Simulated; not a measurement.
# Li2CdSiS4, PBE: a self-consistent calculation at fixed positions

Program: an electronic-structure code (development build), plane waves with its own PAW datasets. The cell is a known structure type with other elements put in, at an estimated volume. It was generated, and needn't be a real material.

## Input

Lengths are in Å, energies in eV and positions fractional. Keys for the starting density, mixing and convergence are left out.

```yaml
crystal:
  lattice:
    - [-3.139805, 3.139805, 3.757631]
    - [3.139805, -3.139805, 3.757631]
    - [3.139805, 3.139805, -3.757631]
  atoms:
    - { symbol: Li, position: [0.75, 0.25, 0.5] }
    - { symbol: Li, position: [0.25, 0.75, 0.5] }
    - { symbol: Cd, position: [0.5, 0.5, 0.0] }
    - { symbol: Si, position: [0.0, 0.0, 0.0] }
    - { symbol: S, position: [0.34781, 0.34781, 0.38182] }
    - { symbol: S, position: [0.65219, 0.03401, 0.0] }
    - { symbol: S, position: [0.96599, 0.96599, 0.61818] }
    - { symbol: S, position: [0.03401, 0.65219, 0.0] }
kpoints:
  mp_grid: { grid: [4, 4, 4], shift: [0.5, 0.5, 0.5] }
magnetization:
  spin_polarized: false
scf:
  occupations: { method: methfessel_paxton, width: 0.0178 }
  lower_state_search: "off"
hamiltonian:
  pseudopotentials: { kind: paw }
  xc: pbe
basis:
  ecutwfc: 420
```

## Result

- Free energy: -12914.4350 eV per cell, -1614.3044 eV per atom (its zero depends on the PAW datasets)
- Energy extrapolated to zero smearing: -12914.4350 eV per cell
- Valence electrons: 54
- k-points at the start of the run: 11
- Spin: not polarised

Electrons near each atom are the smooth valence density's integral over a sphere (radii in Å: Li 1.40, Cd 1.40, Si 1.40, S 1.32). The spheres may overlap, only waves up to 11 Å⁻¹ are summed, and the values aren't ionic charges.

| Atom | Electrons |
|---|---|
| Li 1 | 2.99 |
| Li 2 | 2.99 |
| Cd 3 | 18.39 |
| Si 4 | 4.48 |
| S 5 | 5.49 |
| S 6 | 5.49 |
| S 7 | 5.49 |
| S 8 | 5.49 |

Long-wave Fourier components of the smooth valence density, as its integral over the cell times exp(-iG·r), in electrons:

| h k l | d, Å | Re | Im |
|---|---|---|---|
| 0 1 0 | 4.819 | -10.8 | 0.00 |
| 0 1 -1 | 4.819 | -10.8 | 0.00 |
| 1 0 0 | 4.819 | -10.8 | 0.00 |
| 1 0 -1 | 4.819 | -10.8 | 0.00 |
| 0 0 1 | 4.440 | 16.1 | 0.00 |
| 1 -1 0 | 4.440 | 16.1 | 0.00 |
| 1 1 -1 | 3.758 | 6.99 | 0.00 |
| 1 -1 1 | 3.140 | 10.3 | 0.00 |
| 1 -1 -1 | 3.140 | 10.3 | 0.00 |
| 0 2 -1 | 2.868 | 17.1 | -7.91 |
| 1 1 0 | 2.868 | 17.1 | 7.91 |
| 1 1 -2 | 2.868 | 17.1 | 7.91 |
| 2 0 -1 | 2.868 | 17.1 | -7.91 |
| 0 1 1 | 2.631 | -12.8 | 4.43 |

This state isn't known to be the ground state.
